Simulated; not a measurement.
# Tl2B2Se4, r2SCAN: a self-consistent calculation at fixed positions

Program: an electronic-structure code (development build), plane waves with its own PAW datasets. The cell is a known structure type with other elements put in, at an estimated volume. It was generated, and needn't be a real material.

## Input

Lengths are in Å, energies in eV and positions fractional. Keys for the starting density, mixing and convergence are left out.

```yaml
crystal:
  lattice:
    - [0.0, 0.0, 6.197645]
    - [3.88886, -3.88886, 3.098822]
    - [3.88886, 3.88886, -3.098822]
  atoms:
    - { symbol: Tl, position: [0.25, 0.0, 0.0] }
    - { symbol: Tl, position: [0.75, 0.0, 0.0] }
    - { symbol: B, position: [0.75, 0.5, 0.5] }
    - { symbol: B, position: [0.25, 0.5, 0.5] }
    - { symbol: Se, position: [0.657, 0.5, 0.814] }
    - { symbol: Se, position: [0.157, 0.186, 0.5] }
    - { symbol: Se, position: [0.343, 0.5, 0.186] }
    - { symbol: Se, position: [0.843, 0.814, 0.5] }
kpoints:
  mp_grid: { grid: [4, 4, 4], shift: [0.0, 0.0, 0.0] }
magnetization:
  spin_polarized: false
scf:
  occupations: { method: fermi_dirac, width: 0.1462 }
  lower_state_search: "off"
hamiltonian:
  pseudopotentials: { kind: paw }
  xc: r2scan
basis:
  ecutwfc: 500
```

## Result

- Free energy: -45142.9151 eV per cell, -5642.8644 eV per atom (its zero depends on the PAW datasets)
- Energy extrapolated to zero smearing: -45142.9069 eV per cell
- Valence electrons: 96
- k-points at the start of the run: 13
- Spin: not polarised

Electrons near each atom are the smooth valence density's integral over a sphere (radii in Å: Tl 1.40, B 1.15, Se 1.40). The spheres may overlap, only waves up to 11 Å⁻¹ are summed, and the values aren't ionic charges.

| Atom | Electrons |
|---|---|
| Tl 1 | 11.23 |
| Tl 2 | 11.23 |
| B 3 | 2.30 |
| B 4 | 2.30 |
| Se 5 | 14.94 |
| Se 6 | 14.94 |
| Se 7 | 14.94 |
| Se 8 | 14.94 |

Long-wave Fourier components of the smooth valence density, as its integral over the cell times exp(-iG·r), in electrons:

| h k l | d, Å | Re | Im |
|---|---|---|---|
| 0 0 1 | 5.500 | -0.72 | 0.00 |
| 0 1 0 | 5.500 | -0.72 | 0.00 |
| 0 1 -1 | 3.889 | 1.26 | 0.00 |
| 0 1 1 | 3.889 | 1.26 | 0.00 |
| 2 1 -1 | 3.099 | 27.9 | 0.00 |
| 1 1 -2 | 3.033 | -33.6 | 0.00 |
| 1 0 1 | 3.033 | -33.6 | 0.00 |
| 1 0 -2 | 3.033 | 33.6 | 0.00 |
| 1 1 1 | 3.033 | 33.6 | 0.00 |
| 1 2 -1 | 3.033 | 33.6 | 0.00 |
| 1 -1 0 | 3.033 | 33.6 | 0.00 |
| 1 2 0 | 3.033 | -33.6 | 0.00 |
| 1 -1 -1 | 3.033 | -33.6 | 0.00 |
| 0 0 2 | 2.750 | 20.5 | 0.00 |

This state isn't known to be the ground state.
